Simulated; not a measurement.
# O4Ta4N4, r2SCAN: a self-consistent calculation at fixed positions

Program: an electronic-structure code (development build), plane waves with its own PAW datasets. The cell is strained, with displaced atoms. It was generated, and needn't be a real material.

## Input

Lengths are in Å, energies in eV and positions fractional. Keys for the starting density, mixing and convergence are left out.

```yaml
crystal:
  lattice:
    - [4.931315, -0.022508, -0.007749]
    - [-0.022821, 5.112469, 0.018461]
    - [-0.862747, 0.022642, 5.163718]
  atoms:
    - { symbol: O, position: [0.078468, 0.324995, 0.349369] }
    - { symbol: O, position: [0.949911, 0.838091, 0.159154] }
    - { symbol: O, position: [0.925085, 0.663077, 0.651198] }
    - { symbol: O, position: [0.056729, 0.16506, 0.843807] }
    - { symbol: Ta, position: [0.304435, 0.044906, 0.215941] }
    - { symbol: Ta, position: [0.705506, 0.541071, 0.291213] }
    - { symbol: Ta, position: [0.707163, 0.96225, 0.783606] }
    - { symbol: Ta, position: [0.285426, 0.460424, 0.71685] }
    - { symbol: "N", position: [0.453134, 0.747827, 0.490003] }
    - { symbol: "N", position: [0.555131, 0.253879, 0.004139] }
    - { symbol: "N", position: [0.552744, 0.247913, 0.502869] }
    - { symbol: "N", position: [0.449533, 0.744322, 0.986781] }
kpoints:
  mp_grid: { grid: [4, 4, 4], shift: [0.0, 0.5, 0.5] }
magnetization:
  spin_polarized: false
scf:
  occupations: { method: fermi_dirac }
  lower_state_search: "off"
hamiltonian:
  pseudopotentials: { kind: paw }
  xc: r2scan
basis:
  ecutwfc: 500
```

## Result

- Free energy: -43606.1067 eV per cell, -3633.8422 eV per atom (its zero depends on the PAW datasets)
- Energy extrapolated to zero smearing: -43606.1067 eV per cell
- Valence electrons: 96
- k-points at the start of the run: 32
- Spin: not polarised

Electrons near each atom are the smooth valence density's integral over a sphere (radii in Å: O 0.95, Ta 1.40, N 1.02). The spheres may overlap, only waves up to 11 Å⁻¹ are summed, and the values aren't ionic charges.

| Atom | Electrons |
|---|---|
| O 1 | 5.82 |
| O 2 | 5.80 |
| O 3 | 5.84 |
| O 4 | 5.84 |
| Ta 5 | 11.64 |
| Ta 6 | 11.52 |
| Ta 7 | 11.58 |
| Ta 8 | 11.52 |
| N 9 | 5.17 |
| N 10 | 5.16 |
| N 11 | 5.18 |
| N 12 | 5.15 |

Long-wave Fourier components of the smooth valence density, as its integral over the cell times exp(-iG·r), in electrons:

| h k l | d, Å | Re | Im |
|---|---|---|---|
| 0 0 1 | 5.162 | -0.79 | 0.10 |
| 0 1 0 | 5.112 | 0.04 | -0.59 |
| 1 0 0 | 4.862 | -7.37 | 0.03 |
| 1 0 -1 | 3.876 | 0.82 | -1.29 |
| 0 1 1 | 3.646 | 11.9 | -0.56 |
| 0 1 -1 | 3.619 | 12.2 | 0.23 |
| 1 -1 0 | 3.537 | 9.10 | 0.29 |
| 1 1 0 | 3.510 | -8.95 | 0.15 |
| 1 0 1 | 3.278 | -0.83 | 0.34 |
| 1 -1 -1 | 3.106 | 24.4 | 0.69 |
| 1 1 -1 | 3.071 | 24.4 | 0.42 |
| 1 -1 1 | 2.760 | -16.6 | -0.34 |
| 1 1 1 | 2.759 | -13.5 | 0.34 |
| 0 0 2 | 2.581 | -12.8 | 1.17 |

This state isn't known to be the ground state.
